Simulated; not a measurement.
# Ba2Zn2P2F2, r2SCAN: a self-consistent calculation at fixed positions

Program: an electronic-structure code (development build), plane waves with its own PAW datasets. The cell matches entry 7203812 of the Crystallography Open Database, at 1.003 times its volume per atom.

## Input

Lengths are in Å, energies in eV and positions fractional. Keys for the starting density, mixing and convergence are left out.

```yaml
crystal:
  lattice:
    - [4.15997416, 0.0, 0.0]
    - [0.0, 4.15997416, 0.0]
    - [0.0, 0.0, 9.46569925]
  atoms:
    - { symbol: Ba, position: [0.25, 0.25, 0.33177] }
    - { symbol: Ba, position: [0.75, 0.75, 0.66823] }
    - { symbol: Zn, position: [0.25, 0.75, 0.0] }
    - { symbol: Zn, position: [0.75, 0.25, 0.0] }
    - { symbol: P, position: [0.75, 0.75, 0.1491] }
    - { symbol: P, position: [0.25, 0.25, 0.8509] }
    - { symbol: F, position: [0.25, 0.75, 0.5] }
    - { symbol: F, position: [0.75, 0.25, 0.5] }
kpoints:
  mp_grid: { grid: [4, 4, 2], shift: [0.5, 0.5, 0.0] }
magnetization:
  spin_polarized: false
scf:
  occupations: { method: fermi_dirac }
  lower_state_search: "off"
hamiltonian:
  pseudopotentials: { kind: paw }
  xc: r2scan
basis:
  ecutwfc: 500
```

## Result

- Free energy: -21729.2503 eV per cell, -2716.1563 eV per atom (its zero depends on the PAW datasets)
- Energy extrapolated to zero smearing: -21729.2503 eV per cell
- Valence electrons: 68
- k-points at the start of the run: 6
- Spin: not polarised

Electrons near each atom are the smooth valence density's integral over a sphere (radii in Å: Ba 1.40, Zn 1.40, P 1.39, F 0.96). The spheres may overlap, only waves up to 11 Å⁻¹ are summed, and the values aren't ionic charges.

| Atom | Electrons |
|---|---|
| Ba 1 | 7.36 |
| Ba 2 | 7.36 |
| Zn 3 | 11.29 |
| Zn 4 | 11.29 |
| P 5 | 4.59 |
| P 6 | 4.59 |
| F 7 | 6.74 |
| F 8 | 6.74 |

Long-wave Fourier components of the smooth valence density, as its integral over the cell times exp(-iG·r), in electrons:

| h k l | d, Å | Re | Im |
|---|---|---|---|
| 0 0 1 | 9.466 | 6.01 | 0.00 |
| 0 0 2 | 4.733 | 24.8 | 0.00 |
| 0 1 1 | 3.808 | -4.02 | 0.00 |
| 0 1 -1 | 3.808 | 4.02 | 0.00 |
| 1 0 1 | 3.808 | -4.02 | 0.00 |
| 1 0 -1 | 3.808 | 4.02 | 0.00 |
| 0 0 3 | 3.155 | 9.55 | 0.00 |
| 0 1 2 | 3.125 | 10.1 | 0.00 |
| 0 1 -2 | 3.125 | -10.1 | 0.00 |
| 1 0 2 | 3.125 | 10.1 | 0.00 |
| 1 0 -2 | 3.125 | -10.1 | 0.00 |
| 1 1 0 | 2.942 | 17.6 | 0.00 |
| 1 -1 0 | 2.942 | -17.6 | 0.00 |
| 1 1 1 | 2.809 | 6.71 | 0.00 |

This state isn't known to be the ground state.
